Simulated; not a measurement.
# BaMg4Si3, a composed functional: a self-consistent calculation at fixed positions

Program: an electronic-structure code (development build), plane waves with its own PAW datasets. The cell is a slab in vacuum. It was generated, and needn't be a real material.

## Input

Lengths are in Å, energies in eV and positions fractional. Keys for the starting density, mixing and convergence are left out.

```yaml
crystal:
  lattice:
    - [4.735229, 0.0, 0.0]
    - [0.020757, 4.633071, 0.0]
    - [0.0, 0.0, 16.449805]
  atoms:
    - { symbol: Ba, position: [0.019786, 0.979098, 0.312554] }
    - { symbol: Mg, position: [0.980271, 0.525009, 0.486133] }
    - { symbol: Mg, position: [0.50079, 0.030627, 0.483178] }
    - { symbol: Mg, position: [0.014398, 0.493755, 0.139477] }
    - { symbol: Mg, position: [0.496481, 0.976939, 0.135415] }
    - { symbol: Si, position: [0.069199, 0.976319, 0.036205] }
    - { symbol: Si, position: [0.49299, 0.492158, 0.410796] }
    - { symbol: Si, position: [0.551684, 0.436585, 0.244029] }
kpoints:
  mp_grid: { grid: [4, 4, 1], shift: [0.5, 0.5, 0.0] }
magnetization:
  spin_polarized: false
scf:
  occupations: { method: methfessel_paxton, width: 0.0418 }
hamiltonian:
  pseudopotentials: { kind: paw }
  xc:
    exchange: { pbe: { weight: 1.0, kappa: 0.606, mu: 0.1734 } }
    correlation: { pbesol: 1.0 }
basis:
  ecutwfc: 420
```

## Result

- Free energy: -15468.8248 eV per cell, -1933.6031 eV per atom (its zero depends on the PAW datasets)
- Energy extrapolated to zero smearing: -15468.8257 eV per cell
- Valence electrons: 62
- k-points at the start of the run: 8
- Spin: not polarised

Electrons near each atom are the smooth valence density's integral over a sphere (radii in Å: Ba 1.40, Mg 1.40, Si 1.40). The spheres may overlap, only waves up to 11 Å⁻¹ are summed, and the values aren't ionic charges.

| Atom | Electrons |
|---|---|
| Ba 1 | 7.39 |
| Mg 2 | 8.86 |
| Mg 3 | 8.93 |
| Mg 4 | 8.86 |
| Mg 5 | 8.90 |
| Si 6 | 2.85 |
| Si 7 | 3.22 |
| Si 8 | 3.06 |

Long-wave Fourier components of the smooth valence density, as the integral over the cell of the density times exp(-iG·r), in electrons:

| h k l | d, Å | Re | Im |
|---|---|---|---|
| 0 0 1 | 16.450 | -9.74 | -32.4 |
| 0 0 2 | 8.225 | 10.6 | -7.46 |
| 0 0 3 | 5.483 | -23.0 | -13.2 |
| 1 0 0 | 4.735 | 3.41 | -0.97 |
| 0 1 0 | 4.633 | 3.61 | 0.66 |
| 1 0 1 | 4.550 | 0.70 | -4.62 |
| 1 0 -1 | 4.550 | 2.43 | 0.17 |
| 0 1 1 | 4.460 | 2.42 | -1.52 |
| 0 1 -1 | 4.460 | 1.59 | 3.43 |
| 0 0 4 | 4.112 | 1.68 | 6.26 |
| 1 0 2 | 4.104 | -2.41 | 1.14 |
| 1 0 -2 | 4.104 | -0.60 | -0.73 |
| 0 1 2 | 4.037 | -0.05 | 1.48 |
| 0 1 -2 | 4.037 | -1.33 | -1.17 |

This state isn't known to be the ground state.
